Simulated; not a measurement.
# Pd4Ga4, PBE: a self-consistent calculation at fixed positions

Program: an electronic-structure code (development build), plane waves with its own PAW datasets. The cell matches entry 8103055 of the Crystallography Open Database, at 1.015 times its volume per atom.

## Input

Lengths are in Å, energies in eV and positions fractional. Keys for the starting density, mixing and convergence are left out.

```yaml
crystal:
  lattice:
    - [4.920895, 0.0, 0.0]
    - [0.0, 4.920895, 0.0]
    - [0.0, 0.0, 4.920895]
  atoms:
    - { symbol: Pd, position: [0.3924, 0.3924, 0.3924] }
    - { symbol: Pd, position: [0.1076, 0.6076, 0.8924] }
    - { symbol: Pd, position: [0.8924, 0.1076, 0.6076] }
    - { symbol: Pd, position: [0.6076, 0.8924, 0.1076] }
    - { symbol: Ga, position: [0.09295, 0.09295, 0.09295] }
    - { symbol: Ga, position: [0.40705, 0.90705, 0.59295] }
    - { symbol: Ga, position: [0.59295, 0.40705, 0.90705] }
    - { symbol: Ga, position: [0.90705, 0.59295, 0.40705] }
kpoints:
  mp_grid: { grid: [4, 4, 4], shift: [0.5, 0.5, 0.5] }
magnetization:
  spin_polarized: false
scf:
  occupations: { method: fermi_dirac }
  lower_state_search: "off"
hamiltonian:
  pseudopotentials: { kind: paw }
  xc: pbe
basis:
  ecutwfc: 420
```

## Result

- Free energy: -43028.5869 eV per cell, -5378.5734 eV per atom (its zero depends on the PAW datasets)
- Energy extrapolated to zero smearing: -43028.5413 eV per cell
- Valence electrons: 124
- k-points at the start of the run: 4
- Spin: not polarised

Electrons near each atom are the smooth valence density's integral over a sphere (radii in Å: Pd 1.40, Ga 1.40). The spheres may overlap, only waves up to 11 Å⁻¹ are summed, and the values aren't ionic charges.

| Atom | Electrons |
|---|---|
| Pd 1 | 17.44 |
| Pd 2 | 17.44 |
| Pd 3 | 17.44 |
| Pd 4 | 17.44 |
| Ga 5 | 12.27 |
| Ga 6 | 12.27 |
| Ga 7 | 12.27 |
| Ga 8 | 12.27 |

Long-wave Fourier components of the smooth valence density, as its integral over the cell times exp(-iG·r), in electrons:

| h k l | d, Å | Re | Im |
|---|---|---|---|
| 0 1 1 | 3.480 | 0.00 | 7.31 |
| 0 1 -1 | 3.480 | 0.00 | 7.31 |
| 1 0 1 | 3.480 | 0.00 | 7.31 |
| 1 0 -1 | 3.480 | 0.00 | -7.31 |
| 1 1 0 | 3.480 | 0.00 | 7.31 |
| 1 -1 0 | 3.480 | 0.00 | 7.31 |
| 1 1 1 | 2.841 | -0.69 | 16.8 |
| 1 1 -1 | 2.841 | -0.69 | -16.8 |
| 1 -1 1 | 2.841 | -0.69 | -16.8 |
| 1 -1 -1 | 2.841 | -0.69 | 16.8 |
| 0 0 2 | 2.460 | 20.9 | 0.00 |
| 0 2 0 | 2.460 | 20.9 | 0.00 |
| 2 0 0 | 2.460 | 20.9 | 0.00 |
| 0 1 2 | 2.201 | 0.00 | -48.5 |

This state isn't known to be the ground state.
